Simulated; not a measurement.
# Br5ClTeCs2, a composed functional: a self-consistent calculation at fixed positions

Program: an electronic-structure code (development build), plane waves with its own PAW datasets. The cell is a crystal's, with a point defect. It was generated, and needn't be a real material.

## Input

Lengths are in Å, energies in eV and positions fractional. Keys for the starting density, mixing and convergence are left out.

```yaml
crystal:
  lattice:
    - [-0.047374, 5.723367, 5.607929]
    - [5.316461, 0.103781, 5.456773]
    - [5.449618, 5.705369, -0.029376]
  atoms:
    - { symbol: Br, position: [0.725115, 0.257477, 0.2752] }
    - { symbol: Br, position: [0.247475, 0.768091, 0.278122] }
    - { symbol: Cl, position: [0.220059, 0.750567, 0.765552] }
    - { symbol: Br, position: [0.771013, 0.255377, 0.70667] }
    - { symbol: Br, position: [0.247484, 0.286837, 0.722304] }
    - { symbol: Br, position: [0.76894, 0.728536, 0.244415] }
    - { symbol: Te, position: [0.98368, 0.036483, 0.945235] }
    - { symbol: Cs, position: [0.2044, 0.30466, 0.263321] }
    - { symbol: Cs, position: [0.75023, 0.735172, 0.756268] }
kpoints:
  mp_grid: { grid: [3, 3, 3], shift: [0.0, 0.0, 0.0] }
magnetization:
  spin_polarized: false
scf:
  occupations: { method: fermi_dirac }
  lower_state_search: "off"
hamiltonian:
  pseudopotentials: { kind: paw }
  xc: { exchange: { pbe: 0.36, rpbe: 0.64 }, correlation: pbe }
basis:
  ecutwfc: 420
```

## Result

- Free energy: -33366.3294 eV per cell, -3707.3699 eV per atom (its zero depends on the PAW datasets)
- Energy extrapolated to zero smearing: -33366.3271 eV per cell
- Valence electrons: 76
- k-points at the start of the run: 14
- Spin: not polarised

Electrons near each atom are the smooth valence density's integral over a sphere (radii in Å: Br 1.40, Cl 1.28, Te 1.40, Cs 1.40). The spheres may overlap, only waves up to 11 Å⁻¹ are summed, and the values aren't ionic charges.

| Atom | Electrons |
|---|---|
| Br 1 | 5.99 |
| Br 2 | 6.00 |
| Cl 3 | 6.16 |
| Br 4 | 6.06 |
| Br 5 | 5.99 |
| Br 6 | 6.01 |
| Te 7 | 13.72 |
| Cs 8 | 6.70 |
| Cs 9 | 6.69 |

Long-wave Fourier components of the smooth valence density, as its integral over the cell times exp(-iG·r), in electrons:

| h k l | d, Å | Re | Im |
|---|---|---|---|
| 1 0 0 | 6.475 | 17.5 | 1.23 |
| 0 0 1 | 6.451 | 8.88 | 4.33 |
| 1 1 1 | 6.397 | 11.1 | 3.02 |
| 0 1 0 | 6.242 | 8.51 | -2.20 |
| 1 0 1 | 5.661 | 10.7 | 5.91 |
| 1 1 0 | 5.544 | 11.6 | -0.57 |
| 0 1 1 | 5.404 | 11.2 | 5.65 |
| 2 1 1 | 4.005 | 11.7 | 7.86 |
| 1 1 2 | 3.941 | 10.1 | 7.15 |
| 1 0 -1 | 3.936 | 10.7 | -2.98 |
| 0 1 -1 | 3.918 | 10.7 | -3.49 |
| 1 -1 0 | 3.878 | 9.61 | 3.96 |
| 1 2 1 | 3.807 | 10.3 | -2.48 |
| 2 1 2 | 3.418 | 10.4 | 6.63 |

This state isn't known to be the ground state.
